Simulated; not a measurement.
# N3Fe6, PBE: a self-consistent calculation at fixed positions

Program: an electronic-structure code (development build), plane waves with its own PAW datasets. The cell is strained, with displaced atoms. It was generated, and needn't be a real material.

## Input

Lengths are in Å, energies in eV and positions fractional. Keys for the starting density, mixing and convergence are left out.

```yaml
crystal:
  lattice:
    - [2.354482, 4.273784, -0.020813]
    - [-2.366051, 4.280463, 0.002119]
    - [-0.021174, -0.009966, 4.367892]
  atoms:
    - { symbol: "N", position: [0.0135, 0.010718, 0.00706] }
    - { symbol: "N", position: [0.699622, 0.622748, 0.01743] }
    - { symbol: "N", position: [0.329517, 0.316695, 0.48811] }
    - { symbol: Fe, position: [0.97175, 0.671553, 0.267441] }
    - { symbol: Fe, position: [0.342111, 0.974787, 0.257892] }
    - { symbol: Fe, position: [0.642406, 0.351709, 0.246978] }
    - { symbol: Fe, position: [0.37568, 0.694746, 0.787299] }
    - { symbol: Fe, position: [0.68961, 0.973749, 0.752995] }
    - { symbol: Fe, position: [0.036474, 0.313431, 0.739117] }
kpoints:
  mp_grid: { grid: [4, 4, 4], shift: [0.5, 0.0, 0.5] }
magnetization:
  spin_polarized: false
scf:
  occupations: { method: fermi_dirac }
  lower_state_search: "off"
hamiltonian:
  pseudopotentials: { kind: paw }
  xc: pbe
basis:
  ecutwfc: 420
```

## Result

- Free energy: -28033.2661 eV per cell, -3114.8073 eV per atom (its zero depends on the PAW datasets)
- Energy extrapolated to zero smearing: -28032.9994 eV per cell
- Valence electrons: 111
- k-points at the start of the run: 32
- Spin: not polarised

Electrons near each atom are the smooth valence density's integral over a sphere (radii in Å: N 1.02, Fe 1.40). The spheres may overlap, only waves up to 11 Å⁻¹ are summed, and the values aren't ionic charges.

| Atom | Electrons |
|---|---|
| N 1 | 5.08 |
| N 2 | 5.34 |
| N 3 | 5.05 |
| Fe 4 | 16.41 |
| Fe 5 | 16.57 |
| Fe 6 | 16.53 |
| Fe 7 | 16.69 |
| Fe 8 | 16.12 |
| Fe 9 | 16.59 |

Long-wave Fourier components of the smooth valence density, as its integral over the cell times exp(-iG·r), in electrons:

| h k l | d, Å | Re | Im |
|---|---|---|---|
| 0 0 1 | 4.368 | 4.59 | -1.23 |
| 1 1 0 | 4.277 | -3.35 | -7.42 |
| 0 1 0 | 4.138 | 1.83 | 4.41 |
| 1 0 0 | 4.128 | -3.10 | 1.50 |
| 1 1 -1 | 3.063 | 4.89 | -4.72 |
| 1 1 1 | 3.049 | 10.9 | -9.02 |
| 1 0 -1 | 3.016 | -1.31 | 3.30 |
| 0 1 1 | 3.013 | 2.59 | 11.2 |
| 0 1 -1 | 2.994 | 0.90 | 2.65 |
| 1 0 1 | 2.984 | 1.26 | 5.81 |
| 1 2 0 | 2.444 | -15.0 | -0.05 |
| 2 1 0 | 2.438 | -34.3 | 4.16 |
| 1 -1 0 | 2.360 | -12.2 | 0.56 |
| 0 0 2 | 2.184 | -46.2 | 5.39 |

This state isn't known to be the ground state.
